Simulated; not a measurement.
# Sr2Zn4, r2SCAN: a self-consistent calculation at fixed positions

Program: an electronic-structure code (development build), plane waves with its own PAW datasets. The cell is strained, with displaced atoms. It was generated, and needn't be a real material.

## Input

Lengths are in Å, energies in eV and positions fractional. Keys for the starting density, mixing and convergence are left out.

```yaml
crystal:
  lattice:
    - [-2.322584, 3.941464, 3.883764]
    - [4.71805, 0.055214, -0.010498]
    - [2.412644, 4.067485, -3.954345]
  atoms:
    - { symbol: Sr, position: [0.247435, 0.006845, 0.190125] }
    - { symbol: Sr, position: [0.731825, 0.015179, 0.817604] }
    - { symbol: Zn, position: [0.278622, 0.364278, 0.581956] }
    - { symbol: Zn, position: [0.905798, 0.375347, 0.243778] }
    - { symbol: Zn, position: [0.739067, 0.646692, 0.445228] }
    - { symbol: Zn, position: [0.165681, 0.61475, 0.809176] }
kpoints:
  mp_grid: { grid: [3, 5, 3], shift: [0.5, 0.5, 0.5] }
magnetization:
  spin_polarized: false
scf:
  occupations: { method: gaussian, width: 0.0108 }
  lower_state_search: "off"
hamiltonian:
  pseudopotentials: { kind: paw }
  xc: r2scan
basis:
  ecutwfc: 500
```

## Result

- Free energy: -20413.4424 eV per cell, -3402.2404 eV per atom (its zero depends on the PAW datasets)
- Energy extrapolated to zero smearing: -20413.4422 eV per cell
- Valence electrons: 68
- k-points at the start of the run: 23
- Spin: not polarised

Electrons near each atom are the smooth valence density's integral over a sphere (radii in Å: Sr 1.40, Zn 1.40). The spheres may overlap, only waves up to 11 Å⁻¹ are summed, and the values aren't ionic charges.

| Atom | Electrons |
|---|---|
| Sr 1 | 8.07 |
| Sr 2 | 8.02 |
| Zn 3 | 11.22 |
| Zn 4 | 11.19 |
| Zn 5 | 11.18 |
| Zn 6 | 11.21 |

Long-wave Fourier components of the smooth valence density, as its integral over the cell times exp(-iG·r), in electrons:

| h k l | d, Å | Re | Im |
|---|---|---|---|
| 0 0 1 | 5.647 | -9.23 | 0.79 |
| 1 0 0 | 5.548 | 11.0 | -3.20 |
| 0 1 1 | 4.106 | 6.67 | -0.40 |
| 1 -1 -1 | 4.047 | -2.56 | 1.30 |
| 0 1 0 | 4.033 | -14.3 | -0.87 |
| 1 -1 0 | 4.024 | -3.15 | 4.43 |
| 1 0 1 | 4.003 | 14.0 | -8.24 |
| 1 0 -1 | 3.913 | -5.98 | 1.45 |
| 0 1 2 | 2.888 | -15.8 | 2.13 |
| 1 1 1 | 2.856 | -17.8 | 4.93 |
| 1 -1 -2 | 2.851 | 24.3 | 2.75 |
| 1 -1 1 | 2.826 | -28.1 | 2.64 |
| 0 0 2 | 2.824 | -9.61 | 3.37 |
| 1 1 0 | 2.815 | -11.5 | 1.00 |

This state isn't known to be the ground state.
